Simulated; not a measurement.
# Al4Yb2, PBE: a self-consistent calculation at fixed positions

Program: an electronic-structure code (development build), plane waves with its own PAW datasets. The cell is a known structure type with other elements put in, then strained and with its atoms displaced. It was generated, and needn't be a real material.

## Input

Lengths are in Å, energies in eV and positions fractional. Keys for the starting density, mixing and convergence are left out.

```yaml
crystal:
  lattice:
    - [0.088091, 3.862655, 3.86389]
    - [3.935074, 0.037983, 3.913998]
    - [3.92731, 3.904999, 0.045747]
  atoms:
    - { symbol: Al, position: [0.617627, 0.641157, 0.620392] }
    - { symbol: Al, position: [0.128353, 0.605011, 0.644132] }
    - { symbol: Al, position: [0.624309, 0.598678, 0.131466] }
    - { symbol: Al, position: [0.633171, 0.124404, 0.622003] }
    - { symbol: Yb, position: [0.985085, 0.008914, 0.008408] }
    - { symbol: Yb, position: [0.239912, 0.262313, 0.268643] }
kpoints:
  mp_grid: { grid: [4, 4, 4], shift: [0.5, 0.0, 0.5] }
magnetization:
  spin_polarized: false
scf:
  occupations: { method: fermi_dirac }
  lower_state_search: "off"
hamiltonian:
  pseudopotentials: { kind: paw }
  xc: pbe
basis:
  ecutwfc: 420
```

## Result

- Free energy: -29742.3966 eV per cell, -4957.0661 eV per atom (its zero depends on the PAW datasets)
- Energy extrapolated to zero smearing: -29742.2835 eV per cell
- Valence electrons: 60
- k-points at the start of the run: 32
- Spin: not polarised

Electrons near each atom are the smooth valence density's integral over a sphere (radii in Å: Al 1.40, Yb 1.40). The spheres may overlap, only waves up to 11 Å⁻¹ are summed, and the values aren't ionic charges.

| Atom | Electrons |
|---|---|
| Al 1 | 2.21 |
| Al 2 | 2.22 |
| Al 3 | 2.22 |
| Al 4 | 2.21 |
| Yb 5 | 22.14 |
| Yb 6 | 22.14 |

Long-wave Fourier components of the smooth valence density, as its integral over the cell times exp(-iG·r), in electrons:

| h k l | d, Å | Re | Im |
|---|---|---|---|
| 1 1 1 | 4.537 | 20.4 | 17.1 |
| 0 1 0 | 4.479 | 15.9 | -18.9 |
| 0 0 1 | 4.467 | 15.3 | -18.5 |
| 1 0 0 | 4.402 | 18.7 | -15.7 |
| 0 1 1 | 3.886 | -0.03 | 1.59 |
| 1 1 0 | 3.865 | 0.06 | 0.97 |
| 1 0 1 | 3.864 | 0.29 | 1.75 |
| 1 2 1 | 2.775 | 30.8 | -4.13 |
| 1 1 2 | 2.769 | 30.6 | -4.99 |
| 0 1 -1 | 2.735 | 30.9 | 0.54 |
| 2 1 1 | 2.731 | 30.8 | 0.20 |
| 1 -1 0 | 2.712 | 30.4 | 4.52 |
| 1 0 -1 | 2.707 | 30.3 | 4.94 |
| 1 2 2 | 2.370 | 9.45 | -15.0 |

This state isn't known to be the ground state.
